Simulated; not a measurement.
# Ni4Sn2V2, BLYP: a self-consistent calculation at fixed positions

Program: an electronic-structure code (development build), plane waves with its own PAW datasets. The cell is strained, with displaced atoms. It was generated, and needn't be a real material.

## Input

Lengths are in Å, energies in eV and positions fractional. Keys for the starting density, mixing and convergence are left out.

```yaml
crystal:
  lattice:
    - [-5.896256, 3.092674, 2.94345]
    - [3.021069, -0.094536, 3.183867]
    - [2.988457, 3.235256, -0.061924]
  atoms:
    - { symbol: Ni, position: [0.119973, 0.379909, 0.31391] }
    - { symbol: Ni, position: [0.635153, 0.839725, 0.915044] }
    - { symbol: Ni, position: [0.381343, 0.12767, 0.154893] }
    - { symbol: Ni, position: [0.873986, 0.566484, 0.597564] }
    - { symbol: Sn, position: [0.037738, 0.980493, 0.019865] }
    - { symbol: Sn, position: [0.500509, 0.460396, 0.537206] }
    - { symbol: V, position: [0.237539, 0.790523, 0.72492] }
    - { symbol: V, position: [0.730927, 0.257454, 0.235041] }
kpoints:
  mp_grid: { grid: [3, 5, 5], shift: [0.5, 0.5, 0.5] }
magnetization:
  spin_polarized: false
scf:
  occupations: { method: methfessel_paxton, width: 0.1096 }
  lower_state_search: "off"
hamiltonian:
  pseudopotentials: { kind: paw }
  xc: blyp
basis:
  ecutwfc: 420
```

## Result

- Free energy: -41311.3008 eV per cell, -5163.9126 eV per atom (its zero depends on the PAW datasets)
- Energy extrapolated to zero smearing: -41311.3008 eV per cell
- Valence electrons: 126
- k-points at the start of the run: 38
- Spin: not polarised

Electrons near each atom are the smooth valence density's integral over a sphere (radii in Å: Ni 1.38, Sn 1.40, V 1.40). The spheres may overlap, only waves up to 11 Å⁻¹ are summed, and the values aren't ionic charges.

| Atom | Electrons |
|---|---|
| Ni 1 | 17.78 |
| Ni 2 | 17.65 |
| Ni 3 | 17.90 |
| Ni 4 | 17.68 |
| Sn 5 | 12.56 |
| Sn 6 | 12.49 |
| V 7 | 12.12 |
| V 8 | 12.09 |

Long-wave Fourier components of the smooth valence density, as the integral over the cell of the density times exp(-iG·r), in electrons:

| h k l | d, Å | Re | Im |
|---|---|---|---|
| 1 0 0 | 6.931 | -0.21 | -1.24 |
| 0 0 1 | 3.913 | 2.85 | -9.08 |
| 0 1 0 | 3.868 | -4.00 | -3.84 |
| 1 -1 0 | 3.691 | -2.48 | -10.2 |
| 1 -1 -1 | 3.646 | 4.72 | 7.08 |
| 1 0 -1 | 3.636 | 1.89 | 0.79 |
| 0 1 1 | 3.555 | 0.01 | 2.12 |
| 2 0 0 | 3.466 | -0.61 | -7.80 |
| 1 0 1 | 3.218 | -20.4 | -1.80 |
| 1 1 0 | 3.133 | -20.9 | -6.37 |
| 2 -1 -1 | 2.975 | -20.5 | 10.3 |
| 2 -1 0 | 2.867 | -8.93 | -0.23 |
| 1 1 1 | 2.833 | 2.28 | 10.2 |
| 2 0 -1 | 2.800 | 2.02 | -11.2 |

This state isn't known to be the ground state. Spin polarisation was switched off, and a magnetic state may lie much lower.
